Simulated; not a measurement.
# Y3Os6, PBE: a self-consistent calculation at fixed positions

Program: an electronic-structure code (development build), plane waves with its own PAW datasets. The cell is a known structure type with other elements put in, at an estimated volume. It was generated, and needn't be a real material.

## Input

Lengths are in Å, energies in eV and positions fractional. Keys for the starting density, mixing and convergence are left out.

```yaml
crystal:
  lattice:
    - [5.00338, 0.0, 0.0]
    - [-2.50169, 4.333055, 0.0]
    - [0.0, 0.0, 6.871424]
  atoms:
    - { symbol: "Y", position: [0.5, 0.0, 0.0] }
    - { symbol: "Y", position: [0.5, 0.5, 0.66667] }
    - { symbol: "Y", position: [0.0, 0.5, 0.33333] }
    - { symbol: Os, position: [0.15897, 0.31794, 0.0] }
    - { symbol: Os, position: [0.84103, 0.15897, 0.66667] }
    - { symbol: Os, position: [0.68206, 0.84103, 0.33333] }
    - { symbol: Os, position: [0.84103, 0.68206, 0.0] }
    - { symbol: Os, position: [0.15897, 0.84103, 0.66667] }
    - { symbol: Os, position: [0.31794, 0.15897, 0.33333] }
kpoints:
  mp_grid: { grid: [4, 4, 3], shift: [0.0, 0.0, 0.0] }
magnetization:
  spin_polarized: false
scf:
  occupations: { method: cold, width: 0.073 }
  lower_state_search: "off"
hamiltonian:
  pseudopotentials: { kind: paw }
  xc: pbe
basis:
  ecutwfc: 420
```

## Result

- Free energy: -79847.1664 eV per cell, -8871.9074 eV per atom (its zero depends on the PAW datasets)
- Energy extrapolated to zero smearing: -79847.1647 eV per cell
- Valence electrons: 129
- k-points at the start of the run: 8
- Spin: not polarised

Electrons near each atom are the smooth valence density's integral over a sphere (radii in Å: Y 1.40, Os 1.40). The spheres may overlap, only waves up to 11 Å⁻¹ are summed, and the values aren't ionic charges.

| Atom | Electrons |
|---|---|
| Y 1 | 9.53 |
| Y 2 | 9.52 |
| Y 3 | 9.52 |
| Os 4 | 14.96 |
| Os 5 | 14.96 |
| Os 6 | 14.96 |
| Os 7 | 14.96 |
| Os 8 | 14.96 |
| Os 9 | 14.96 |

Long-wave Fourier components of the smooth valence density, as its integral over the cell times exp(-iG·r), in electrons:

| h k l | d, Å | Re | Im |
|---|---|---|---|
| 0 1 0 | 4.333 | 8.59 | 0.00 |
| 1 0 0 | 4.333 | 8.59 | 0.00 |
| 1 -1 0 | 4.333 | 8.59 | 0.00 |
| 0 1 1 | 3.665 | -7.54 | 0.00 |
| 0 1 -1 | 3.665 | -7.54 | 0.00 |
| 1 0 1 | 3.665 | 3.77 | 6.53 |
| 1 0 -1 | 3.665 | 3.77 | -6.53 |
| 1 -1 1 | 3.665 | 3.77 | -6.53 |
| 1 -1 -1 | 3.665 | 3.77 | 6.53 |
| 0 1 2 | 2.692 | -6.10 | 0.00 |
| 0 1 -2 | 2.692 | -6.10 | 0.00 |
| 1 0 2 | 2.692 | 3.05 | -5.28 |
| 1 0 -2 | 2.692 | 3.05 | 5.28 |
| 1 -1 2 | 2.692 | 3.05 | 5.28 |

This state isn't known to be the ground state.
